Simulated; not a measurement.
# Sb2Cd2Br2Cl4, PBE: a self-consistent calculation at fixed positions

Program: an electronic-structure code (development build), plane waves with its own PAW datasets. The cell is a known structure type with other elements put in, at an estimated volume. It was generated, and needn't be a real material.

## Input

Lengths are in Å, energies in eV and positions fractional. Keys for the starting density, mixing and convergence are left out.

```yaml
crystal:
  lattice:
    - [0.0, 4.050609, 0.0]
    - [6.665833, -2.025304, 0.0]
    - [0.192844, 0.0, -9.953091]
  atoms:
    - { symbol: Sb, position: [0.28673, 0.57346, 0.31185] }
    - { symbol: Sb, position: [0.71327, 0.42654, 0.68815] }
    - { symbol: Cd, position: [0.0, 0.0, 0.0] }
    - { symbol: Cd, position: [0.0, 0.0, 0.5] }
    - { symbol: Br, position: [0.36487, 0.72974, 0.92411] }
    - { symbol: Br, position: [0.63513, 0.27026, 0.07589] }
    - { symbol: Cl, position: [0.35424, 0.70848, 0.54971] }
    - { symbol: Cl, position: [0.64576, 0.29152, 0.45029] }
    - { symbol: Cl, position: [0.91539, 0.83078, 0.25877] }
    - { symbol: Cl, position: [0.08461, 0.16922, 0.74123] }
kpoints:
  mp_grid: { grid: [5, 3, 2], shift: [0.0, 0.0, 0.5] }
magnetization:
  spin_polarized: false
scf:
  occupations: { method: cold, width: 0.063 }
  lower_state_search: "off"
hamiltonian:
  pseudopotentials: { kind: paw }
  xc: pbe
basis:
  ecutwfc: 420
```

## Result

- Free energy: -39364.2085 eV per cell, -3936.4209 eV per atom (its zero depends on the PAW datasets)
- Energy extrapolated to zero smearing: -39364.2076 eV per cell
- Valence electrons: 112
- k-points at the start of the run: 15
- Spin: not polarised

Electrons near each atom are the smooth valence density's integral over a sphere (radii in Å: Sb 1.40, Cd 1.40, Br 1.40, Cl 1.28). The spheres may overlap, only waves up to 11 Å⁻¹ are summed, and the values aren't ionic charges.

| Atom | Electrons |
|---|---|
| Sb 1 | 12.87 |
| Sb 2 | 12.87 |
| Cd 3 | 18.53 |
| Cd 4 | 18.63 |
| Br 5 | 6.02 |
| Br 6 | 6.02 |
| Cl 7 | 6.19 |
| Cl 8 | 6.19 |
| Cl 9 | 6.22 |
| Cl 10 | 6.22 |

Long-wave Fourier components of the smooth valence density, as its integral over the cell times exp(-iG·r), in electrons:

| h k l | d, Å | Re | Im |
|---|---|---|---|
| 0 0 1 | 9.953 | -12.3 | 0.00 |
| 0 1 0 | 6.665 | 14.2 | 0.00 |
| 0 1 1 | 5.588 | 21.4 | 0.00 |
| 0 1 -1 | 5.489 | -2.15 | 0.00 |
| 0 0 2 | 4.976 | 20.8 | 0.00 |
| 0 1 2 | 4.025 | 28.6 | 0.00 |
| 0 1 -2 | 3.951 | 46.6 | 0.00 |
| 1 0 0 | 3.876 | 22.9 | 0.00 |
| 1 -1 0 | 3.876 | 22.9 | 0.00 |
| 1 0 1 | 3.618 | -7.26 | 0.00 |
| 1 -1 -1 | 3.618 | -7.26 | 0.00 |
| 1 0 -1 | 3.605 | 10.7 | 0.00 |
| 1 -1 1 | 3.605 | 10.7 | 0.00 |
| 0 2 0 | 3.332 | 22.4 | 0.00 |

This state isn't known to be the ground state.
